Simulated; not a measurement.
# LuSe2Cs, r2SCAN: a self-consistent calculation at fixed positions

Program: an electronic-structure code (development build), plane waves with its own PAW datasets. The cell is a known structure type with other elements put in, at an estimated volume. It was generated, and needn't be a real material.

## Input

Lengths are in Å, energies in eV and positions fractional. Keys for the starting density, mixing and convergence are left out.

```yaml
crystal:
  lattice:
    - [2.083103, 3.608032, 0.0]
    - [-2.083103, 3.608032, 0.0]
    - [0.0, -2.405355, 7.946868]
  atoms:
    - { symbol: Lu, position: [0.5, 0.5, 0.5] }
    - { symbol: Se, position: [0.2303, 0.2303, 0.6909] }
    - { symbol: Se, position: [0.7697, 0.7697, 0.3091] }
    - { symbol: Cs, position: [0.0, 0.0, 0.0] }
kpoints:
  mp_grid: { grid: [5, 5, 3], shift: [0.0, 0.0, 0.0] }
magnetization:
  spin_polarized: false
scf:
  occupations: { method: gaussian, width: 0.2046 }
  lower_state_search: "off"
hamiltonian:
  pseudopotentials: { kind: paw }
  xc: r2scan
basis:
  ecutwfc: 500
```

## Result

- Free energy: -31393.5939 eV per cell, -7848.3985 eV per atom (its zero depends on the PAW datasets)
- Energy extrapolated to zero smearing: -31393.5939 eV per cell
- Valence electrons: 66
- k-points at the start of the run: 24
- Spin: not polarised

Electrons near each atom are the smooth valence density's integral over a sphere (radii in Å: Lu 1.40, Se 1.40, Cs 1.40). The spheres may overlap, only waves up to 11 Å⁻¹ are summed, and the values aren't ionic charges.

| Atom | Electrons |
|---|---|
| Lu 1 | 22.76 |
| Se 2 | 15.19 |
| Se 3 | 15.19 |
| Cs 4 | 6.69 |

Long-wave Fourier components of the smooth valence density, as the integral over the cell of the density times exp(-iG·r), in electrons:

| h k l | d, Å | Re | Im |
|---|---|---|---|
| 0 0 1 | 7.947 | -26.8 | 0.00 |
| 0 0 2 | 3.973 | 5.30 | 0.00 |
| 1 0 0 | 3.567 | -11.6 | 0.00 |
| 0 1 0 | 3.567 | -11.6 | 0.00 |
| 1 1 -1 | 3.567 | -11.6 | 0.00 |
| 1 0 -1 | 3.453 | -0.89 | 0.00 |
| 0 1 -1 | 3.453 | -0.89 | 0.00 |
| 1 1 0 | 3.453 | -0.89 | 0.00 |
| 1 0 1 | 3.087 | 40.3 | 0.00 |
| 0 1 1 | 3.087 | 40.3 | 0.00 |
| 1 1 -2 | 3.087 | 40.3 | 0.00 |
| 1 0 -2 | 2.877 | -1.67 | 0.00 |
| 0 1 -2 | 2.877 | -1.67 | 0.00 |
| 1 1 1 | 2.877 | -1.67 | 0.00 |

This state isn't known to be the ground state.
